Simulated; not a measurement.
# Se4Pd6Pb4, PBE: a self-consistent calculation at fixed positions

Program: an electronic-structure code (development build), plane waves with its own PAW datasets. The cell is a known structure type with other elements put in, then strained and with its atoms displaced. It was generated, and needn't be a real material.

## Input

Lengths are in Å, energies in eV and positions fractional. Keys for the starting density, mixing and convergence are left out.

```yaml
crystal:
  lattice:
    - [5.542548, 4.028665, 0.061271]
    - [5.643875, -4.167564, -0.031738]
    - [-0.027702, -4.164362, -6.306491]
  atoms:
    - { symbol: Se, position: [0.512402, 0.728946, 0.172704] }
    - { symbol: Se, position: [0.090773, 0.678101, 0.81994] }
    - { symbol: Se, position: [0.483124, 0.250851, 0.798955] }
    - { symbol: Se, position: [0.955892, 0.307765, 0.200587] }
    - { symbol: Pd, position: [0.037307, 2.0e-06, 0.503699] }
    - { symbol: Pd, position: [0.497934, 0.520567, 0.546617] }
    - { symbol: Pb, position: [0.552622, 0.230438, 0.289153] }
    - { symbol: Pb, position: [0.495511, 0.802224, 0.708268] }
    - { symbol: Pd, position: [0.241648, 0.986483, 0.215988] }
    - { symbol: Pd, position: [0.820288, 0.970487, 0.797785] }
    - { symbol: Pb, position: [0.952804, 0.2712, 0.750062] }
    - { symbol: Pb, position: [0.003296, 0.766327, 0.252362] }
    - { symbol: Pd, position: [0.730629, 0.755715, 0.466128] }
    - { symbol: Pd, position: [0.250843, 0.288055, 0.496249] }
kpoints:
  mp_grid: { grid: [3, 3, 3], shift: [0.0, 0.0, 0.5] }
magnetization:
  spin_polarized: false
scf:
  occupations: { method: fermi_dirac, width: 0.0369 }
  lower_state_search: "off"
hamiltonian:
  pseudopotentials: { kind: paw }
  xc: pbe
basis:
  ecutwfc: 420
```

## Result

- Free energy: -111341.3546 eV per cell, -7952.9539 eV per atom (its zero depends on the PAW datasets)
- Energy extrapolated to zero smearing: -111341.3428 eV per cell
- Valence electrons: 228
- k-points at the start of the run: 14
- Spin: not polarised

Electrons near each atom are the smooth valence density's integral over a sphere (radii in Å: Se 1.40, Pd 1.40, Pb 1.40). The spheres may overlap, only waves up to 11 Å⁻¹ are summed, and the values aren't ionic charges.

| Atom | Electrons |
|---|---|
| Se 1 | 15.19 |
| Se 2 | 15.21 |
| Se 3 | 15.48 |
| Se 4 | 15.29 |
| Pd 5 | 17.59 |
| Pd 6 | 17.66 |
| Pb 7 | 11.97 |
| Pb 8 | 12.12 |
| Pd 9 | 17.56 |
| Pd 10 | 17.66 |
| Pb 11 | 12.10 |
| Pb 12 | 12.10 |
| Pd 13 | 17.51 |
| Pd 14 | 17.71 |

Long-wave Fourier components of the smooth valence density, as its integral over the cell times exp(-iG·r), in electrons:

| h k l | d, Å | Re | Im |
|---|---|---|---|
| 0 0 1 | 6.259 | -39.7 | 1.16 |
| 0 1 1 | 5.921 | 7.97 | -1.96 |
| 0 1 0 | 5.878 | 20.0 | 5.72 |
| 1 0 -1 | 5.855 | 20.5 | 4.74 |
| 1 0 0 | 5.728 | 2.66 | -3.21 |
| 1 1 0 | 5.591 | 8.14 | -3.18 |
| 1 1 -1 | 4.202 | 38.5 | -2.42 |
| 1 1 1 | 4.138 | -33.9 | 8.52 |
| 1 -1 -1 | 4.096 | -34.2 | -3.36 |
| 1 0 -2 | 3.560 | 3.67 | -18.6 |
| 0 1 2 | 3.554 | -13.1 | 10.7 |
| 0 1 -1 | 3.526 | 0.11 | 5.80 |
| 1 0 1 | 3.474 | -4.17 | 0.04 |
| 1 -1 -2 | 3.463 | 36.7 | 8.86 |

This state isn't known to be the ground state.
